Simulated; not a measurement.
# Cu2Sc2F4, PBE: a self-consistent calculation at fixed positions

Program: an electronic-structure code (development build), plane waves with its own PAW datasets. The cell is a known structure type with other elements put in, then strained and with its atoms displaced. It was generated, and needn't be a real material.

## Input

Lengths are in Å, energies in eV and positions fractional. Keys for the starting density, mixing and convergence are left out.

```yaml
crystal:
  lattice:
    - [3.276685, -0.004049, 0.04109]
    - [-1.641849, 2.813595, -0.005911]
    - [0.14506, 0.059656, 11.366275]
  atoms:
    - { symbol: Cu, position: [0.327222, 0.65928, 0.250666] }
    - { symbol: Cu, position: [0.663572, 0.338521, 0.748855] }
    - { symbol: Sc, position: [0.004736, 0.008717, 0.999325] }
    - { symbol: Sc, position: [0.025092, 0.98586, 0.497709] }
    - { symbol: F, position: [0.334024, 0.674476, 0.086509] }
    - { symbol: F, position: [0.678249, 0.343171, 0.588038] }
    - { symbol: F, position: [0.327351, 0.657073, 0.407983] }
    - { symbol: F, position: [0.667795, 0.325275, 0.911163] }
kpoints:
  mp_grid: { grid: [6, 6, 2], shift: [0.0, 0.5, 0.5] }
magnetization:
  spin_polarized: false
scf:
  occupations: { method: fermi_dirac }
  lower_state_search: "off"
hamiltonian:
  pseudopotentials: { kind: paw }
  xc: pbe
basis:
  ecutwfc: 420
```

## Result

- Free energy: -20755.8743 eV per cell, -2594.4843 eV per atom (its zero depends on the PAW datasets)
- Energy extrapolated to zero smearing: -20755.7471 eV per cell
- Valence electrons: 88
- k-points at the start of the run: 36
- Spin: not polarised

Electrons near each atom are the smooth valence density's integral over a sphere (radii in Å: Cu 1.40, Sc 1.40, F 0.96). The spheres may overlap, only waves up to 11 Å⁻¹ are summed, and the values aren't ionic charges.

| Atom | Electrons |
|---|---|
| Cu 1 | 19.00 |
| Cu 2 | 18.93 |
| Sc 3 | 9.94 |
| Sc 4 | 9.96 |
| F 5 | 6.82 |
| F 6 | 6.83 |
| F 7 | 6.84 |
| F 8 | 6.82 |

Long-wave Fourier components of the smooth valence density, as its integral over the cell times exp(-iG·r), in electrons:

| h k l | d, Å | Re | Im |
|---|---|---|---|
| 0 0 1 | 11.363 | -0.10 | -0.17 |
| 0 0 2 | 5.681 | -5.64 | 0.45 |
| 0 0 3 | 3.788 | 1.05 | -0.19 |
| 0 0 4 | 2.841 | 28.2 | 0.12 |
| 1 -1 0 | 2.834 | -12.3 | -1.52 |
| 1 0 0 | 2.827 | -11.8 | -1.43 |
| 0 1 0 | 2.811 | -13.5 | 0.10 |
| 1 0 1 | 2.761 | -34.2 | -0.05 |
| 1 -1 1 | 2.760 | 33.7 | 2.10 |
| 1 -1 -1 | 2.739 | -34.0 | 1.29 |
| 0 1 1 | 2.736 | 33.8 | -0.60 |
| 1 0 -1 | 2.726 | 33.4 | 1.21 |
| 0 1 -1 | 2.723 | -31.9 | -0.86 |
| 1 0 2 | 2.559 | 20.7 | -0.44 |

This state isn't known to be the ground state.
